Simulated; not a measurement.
# Si2C3OH10, PBE: a self-consistent calculation at fixed positions

Program: an electronic-structure code (development build), plane waves with its own PAW datasets. The system is an isolated atom, molecule or cluster in a periodic box.

## Input

Lengths are in Å, energies in eV and positions fractional. Keys for the starting density, mixing and convergence are left out.

```yaml
crystal:
  lattice:
    - [15.834375, 0.0, 0.0]
    - [0.0, 16.824486, 0.0]
    - [0.0, 0.0, 15.761195]
  atoms:
    - { symbol: Si, position: [0.412401743, 0.606811231, 0.409571796] }
    - { symbol: C, position: [0.464031896, 0.541911489, 0.490407104] }
    - { symbol: O, position: [0.53097772, 0.572261124, 0.538417617] }
    - { symbol: C, position: [0.607660132, 0.555438725, 0.495281886] }
    - { symbol: C, position: [0.437639406, 0.468460461, 0.500633265] }
    - { symbol: Si, position: [0.487970349, 0.398586334, 0.578882958] }
    - { symbol: H, position: [0.46913209, 0.623901325, 0.341868803] }
    - { symbol: H, position: [0.387736549, 0.679736959, 0.44879165] }
    - { symbol: H, position: [0.340288838, 0.567741499, 0.376912637] }
    - { symbol: H, position: [0.659711162, 0.577122602, 0.529646899] }
    - { symbol: H, position: [0.614727209, 0.492895394, 0.487867582] }
    - { symbol: H, position: [0.606412457, 0.583377558, 0.434322606] }
    - { symbol: H, position: [0.386842642, 0.444732053, 0.461353601] }
    - { symbol: H, position: [0.484297725, 0.320263041, 0.550450072] }
    - { symbol: H, position: [0.572545186, 0.420647288, 0.589444238] }
    - { symbol: H, position: [0.443121654, 0.404495215, 0.658131197] }
kpoints:
  mp_grid: { grid: [1, 1, 1], shift: [0.0, 0.0, 0.0] }
magnetization:
  spin_polarized: false
scf:
  occupations: { method: gaussian, width: 0.018 }
  lower_state_search: "off"
hamiltonian:
  pseudopotentials: { kind: paw }
  xc: pbe
basis:
  ecutwfc: 420
```

## Result

- Free energy: -2748.5646 eV per cell, -171.7853 eV per atom (its zero depends on the PAW datasets)
- Energy extrapolated to zero smearing: -2748.5646 eV per cell
- Valence electrons: 36
- k-points at the start of the run: 1
- Spin: not polarised

Electrons near each atom are the smooth valence density's integral over a sphere (radii in Å: Si 1.40, C 1.06, O 0.95, H 0.66). The spheres may overlap, only waves up to 11 Å⁻¹ are summed, and the values aren't ionic charges.

| Atom | Electrons |
|---|---|
| Si 1 | 4.36 |
| C 2 | 4.76 |
| O 3 | 5.97 |
| C 4 | 4.86 |
| C 5 | 4.55 |
| Si 6 | 4.37 |
| H 7 | 0.76 |
| H 8 | 0.76 |
| H 9 | 0.77 |
| H 10 | 0.93 |
| H 11 | 0.92 |
| H 12 | 0.91 |
| H 13 | 0.86 |
| H 14 | 0.78 |
| H 15 | 0.78 |
| H 16 | 0.75 |

Long-wave Fourier components of the smooth valence density, as its integral over the cell times exp(-iG·r), in electrons:

| h k l | d, Å | Re | Im |
|---|---|---|---|
| 0 1 0 | 16.825 | -30.5 | 4.98 |
| 1 0 0 | 15.834 | -31.2 | -1.32 |
| 0 0 1 | 15.761 | -32.3 | 0.23 |
| 1 1 0 | 11.531 | 26.2 | -3.17 |
| 1 -1 0 | 11.531 | 26.7 | 4.27 |
| 0 1 1 | 11.502 | 31.5 | -4.89 |
| 0 1 -1 | 11.502 | 23.7 | -4.25 |
| 1 0 1 | 11.171 | 26.1 | -0.37 |
| 1 0 -1 | 11.171 | 30.1 | 1.42 |
| 1 1 1 | 9.306 | -25.2 | 3.05 |
| 1 1 -1 | 9.306 | -21.7 | 3.96 |
| 1 -1 1 | 9.306 | -19.5 | -1.26 |
| 1 -1 -1 | 9.306 | -29.3 | -5.56 |
| 0 2 0 | 8.412 | 17.7 | -8.34 |

This state isn't known to be the ground state.
